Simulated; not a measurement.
# Cs2Gd2Cd2Se6, r2SCAN: a self-consistent calculation at fixed positions

Program: an electronic-structure code (development build), plane waves with its own PAW datasets. The cell is a known structure type with other elements put in, at an estimated volume. It was generated, and needn't be a real material.

## Input

Lengths are in Å, energies in eV and positions fractional. Keys for the starting density, mixing and convergence are left out.

```yaml
crystal:
  lattice:
    - [4.31353, 0.0, 0.0]
    - [2.156765, -8.049323, 0.0]
    - [0.0, 0.0, -11.259487]
  atoms:
    - { symbol: Cs, position: [0.74239, 0.51522, 0.75] }
    - { symbol: Cs, position: [0.25761, 0.48478, 0.25] }
    - { symbol: Gd, position: [0.0, 0.0, 0.0] }
    - { symbol: Gd, position: [0.0, 0.0, 0.5] }
    - { symbol: Cd, position: [0.45766, 0.08468, 0.75] }
    - { symbol: Cd, position: [0.54234, 0.91532, 0.25] }
    - { symbol: Se, position: [0.37962, 0.24076, 0.95493] }
    - { symbol: Se, position: [0.62038, 0.75924, 0.45493] }
    - { symbol: Se, position: [0.62038, 0.75924, 0.04507] }
    - { symbol: Se, position: [0.37962, 0.24076, 0.54507] }
    - { symbol: Se, position: [0.05921, 0.88158, 0.75] }
    - { symbol: Se, position: [0.94079, 0.11842, 0.25] }
kpoints:
  mp_grid: { grid: [4, 3, 2], shift: [0.5, 0.0, 0.0] }
magnetization:
  spin_polarized: false
scf:
  occupations: { method: fermi_dirac }
  lower_state_search: standard
hamiltonian:
  pseudopotentials: { kind: paw }
  xc: r2scan
basis:
  ecutwfc: 500
```

## Result

- Free energy: -79471.7516 eV per cell, -6622.6460 eV per atom (its zero depends on the PAW datasets)
- Energy extrapolated to zero smearing: -79471.5887 eV per cell
- Valence electrons: 190
- k-points at the start of the run: 12
- Spin: not polarised

Electrons near each atom are the smooth valence density's integral over a sphere (radii in Å: Cs 1.40, Gd 1.40, Cd 1.40, Se 1.40). The spheres may overlap, only waves up to 11 Å⁻¹ are summed, and the values aren't ionic charges.

| Atom | Electrons |
|---|---|
| Cs 1 | 6.69 |
| Cs 2 | 6.69 |
| Gd 3 | 15.69 |
| Gd 4 | 15.69 |
| Cd 5 | 18.78 |
| Cd 6 | 18.78 |
| Se 7 | 15.05 |
| Se 8 | 15.05 |
| Se 9 | 15.05 |
| Se 10 | 15.05 |
| Se 11 | 15.10 |
| Se 12 | 15.10 |

Long-wave Fourier components of the smooth valence density, as its integral over the cell times exp(-iG·r), in electrons:

| h k l | d, Å | Re | Im |
|---|---|---|---|
| 0 1 0 | 8.049 | 75.7 | 0.00 |
| 0 1 1 | 6.548 | 13.6 | 0.00 |
| 0 1 -1 | 6.548 | -13.6 | 0.00 |
| 0 0 2 | 5.630 | 1.94 | 0.00 |
| 0 1 2 | 4.613 | -7.59 | 0.00 |
| 0 1 -2 | 4.613 | -7.59 | 0.00 |
| 1 0 0 | 4.167 | -18.8 | 0.00 |
| 1 1 0 | 4.167 | -18.8 | 0.00 |
| 0 2 0 | 4.025 | 1.20 | 0.00 |
| 1 0 1 | 3.908 | 18.0 | 0.00 |
| 1 0 -1 | 3.908 | -18.0 | 0.00 |
| 1 1 1 | 3.908 | -18.0 | 0.00 |
| 1 1 -1 | 3.908 | 18.0 | 0.00 |
| 0 2 1 | 3.790 | 5.15 | 0.00 |

This state isn't known to be the ground state.
